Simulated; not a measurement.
# Fe2Cl2O2, r2SCAN: a self-consistent calculation at fixed positions

Program: an electronic-structure code (development build), plane waves with its own PAW datasets. The cell is strained, with displaced atoms. It was generated, and needn't be a real material.

## Input

Lengths are in Å, energies in eV and positions fractional. Keys for the starting density, mixing and convergence are left out.

```yaml
crystal:
  lattice:
    - [3.808315, -0.00162, -0.019563]
    - [-0.003392, 8.08213, 0.125043]
    - [-0.017089, 0.052152, 3.326482]
  atoms:
    - { symbol: Fe, position: [0.27218, 0.11042, 0.753235] }
    - { symbol: Fe, position: [0.752142, 0.876258, 0.244032] }
    - { symbol: Cl, position: [0.251037, 0.323007, 0.25522] }
    - { symbol: Cl, position: [0.74344, 0.668295, 0.767545] }
    - { symbol: O, position: [0.25058, 0.945938, 0.244688] }
    - { symbol: O, position: [0.745943, 0.047371, 0.770758] }
kpoints:
  mp_grid: { grid: [5, 3, 5], shift: [0.5, 0.5, 0.5] }
magnetization:
  spin_polarized: false
scf:
  occupations: { method: fermi_dirac }
  lower_state_search: "off"
hamiltonian:
  pseudopotentials: { kind: paw }
  xc: r2scan
basis:
  ecutwfc: 500
```

## Result

- Free energy: -12275.2948 eV per cell, -2045.8825 eV per atom (its zero depends on the PAW datasets)
- Energy extrapolated to zero smearing: -12275.1558 eV per cell
- Valence electrons: 58
- k-points at the start of the run: 38
- Spin: not polarised

Electrons near each atom are the smooth valence density's integral over a sphere (radii in Å: Fe 1.40, Cl 1.28, O 0.95). The spheres may overlap, only waves up to 11 Å⁻¹ are summed, and the values aren't ionic charges.

| Atom | Electrons |
|---|---|
| Fe 1 | 15.77 |
| Fe 2 | 15.70 |
| Cl 3 | 6.17 |
| Cl 4 | 6.18 |
| O 5 | 5.62 |
| O 6 | 5.63 |

Long-wave Fourier components of the smooth valence density, as its integral over the cell times exp(-iG·r), in electrons:

| h k l | d, Å | Re | Im |
|---|---|---|---|
| 0 1 0 | 8.079 | 27.3 | 0.99 |
| 0 2 0 | 4.040 | 5.31 | 0.28 |
| 1 0 0 | 3.808 | -1.95 | 0.12 |
| 1 -1 0 | 3.446 | 19.1 | -1.83 |
| 1 1 0 | 3.444 | -21.6 | 0.39 |
| 0 0 1 | 3.325 | 1.78 | -0.06 |
| 0 1 1 | 3.109 | 12.8 | 1.01 |
| 0 1 -1 | 3.042 | -10.7 | -0.02 |
| 1 -2 0 | 2.772 | 11.1 | -3.07 |
| 1 2 0 | 2.770 | -11.7 | 0.46 |
| 0 3 0 | 2.693 | -1.98 | -0.80 |
| 0 2 1 | 2.607 | 30.3 | 1.80 |
| 0 2 -1 | 2.529 | -28.5 | -2.43 |
| 1 0 -1 | 2.518 | -7.40 | 2.68 |

This state isn't known to be the ground state.
